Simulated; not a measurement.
# Mn2S2Zn, PBE: a self-consistent calculation at fixed positions

Program: an electronic-structure code (development build), plane waves with its own PAW datasets. The cell is a known structure type with other elements put in, at an estimated volume. It was generated, and needn't be a real material.

## Input

Lengths are in Å, energies in eV and positions fractional. Keys for the starting density, mixing and convergence are left out.

```yaml
crystal:
  lattice:
    - [4.059547, 0.0, 0.0]
    - [-2.029773, 3.515672, 0.0]
    - [0.0, 0.0, 6.508744]
  atoms:
    - { symbol: Mn, position: [0.3333, 0.6667, 0.36944] }
    - { symbol: Mn, position: [0.6667, 0.3333, 0.63056] }
    - { symbol: S, position: [0.3333, 0.6667, 0.76793] }
    - { symbol: S, position: [0.6667, 0.3333, 0.23207] }
    - { symbol: Zn, position: [0.0, 0.0, 0.0] }
kpoints:
  mp_grid: { grid: [5, 5, 3], shift: [0.0, 0.0, 0.5] }
magnetization:
  spin_polarized: false
scf:
  occupations: { method: fermi_dirac, width: 0.0207 }
  lower_state_search: "off"
hamiltonian:
  pseudopotentials: { kind: paw }
  xc: pbe
basis:
  ecutwfc: 420
```

## Result

- Free energy: -12918.4461 eV per cell, -2583.6892 eV per atom (its zero depends on the PAW datasets)
- Energy extrapolated to zero smearing: -12918.4376 eV per cell
- Valence electrons: 54
- k-points at the start of the run: 24
- Spin: not polarised

Electrons near each atom are the smooth valence density's integral over a sphere (radii in Å: Mn 1.40, S 1.32, Zn 1.40). The spheres may overlap, only waves up to 11 Å⁻¹ are summed, and the values aren't ionic charges.

| Atom | Electrons |
|---|---|
| Mn 1 | 14.18 |
| Mn 2 | 14.18 |
| S 3 | 5.26 |
| S 4 | 5.26 |
| Zn 5 | 10.88 |

Long-wave Fourier components of the smooth valence density, as its integral over the cell times exp(-iG·r), in electrons:

| h k l | d, Å | Re | Im |
|---|---|---|---|
| 0 0 1 | 6.509 | -6.66 | 0.00 |
| 0 1 0 | 3.516 | -5.49 | 0.00 |
| 1 0 0 | 3.516 | -5.49 | 0.00 |
| 1 -1 0 | 3.516 | -5.50 | 0.00 |
| 0 0 2 | 3.254 | 1.61 | 0.00 |
| 0 1 1 | 3.093 | 24.1 | 0.00 |
| 0 1 -1 | 3.093 | 6.71 | 0.00 |
| 1 0 1 | 3.093 | 6.71 | 0.00 |
| 1 0 -1 | 3.093 | 24.1 | 0.00 |
| 1 -1 1 | 3.093 | 24.1 | 0.00 |
| 1 -1 -1 | 3.093 | 6.72 | 0.00 |
| 0 1 2 | 2.388 | -6.43 | 0.00 |
| 0 1 -2 | 2.388 | 25.2 | 0.00 |
| 1 0 2 | 2.388 | 25.2 | 0.00 |

This state isn't known to be the ground state.
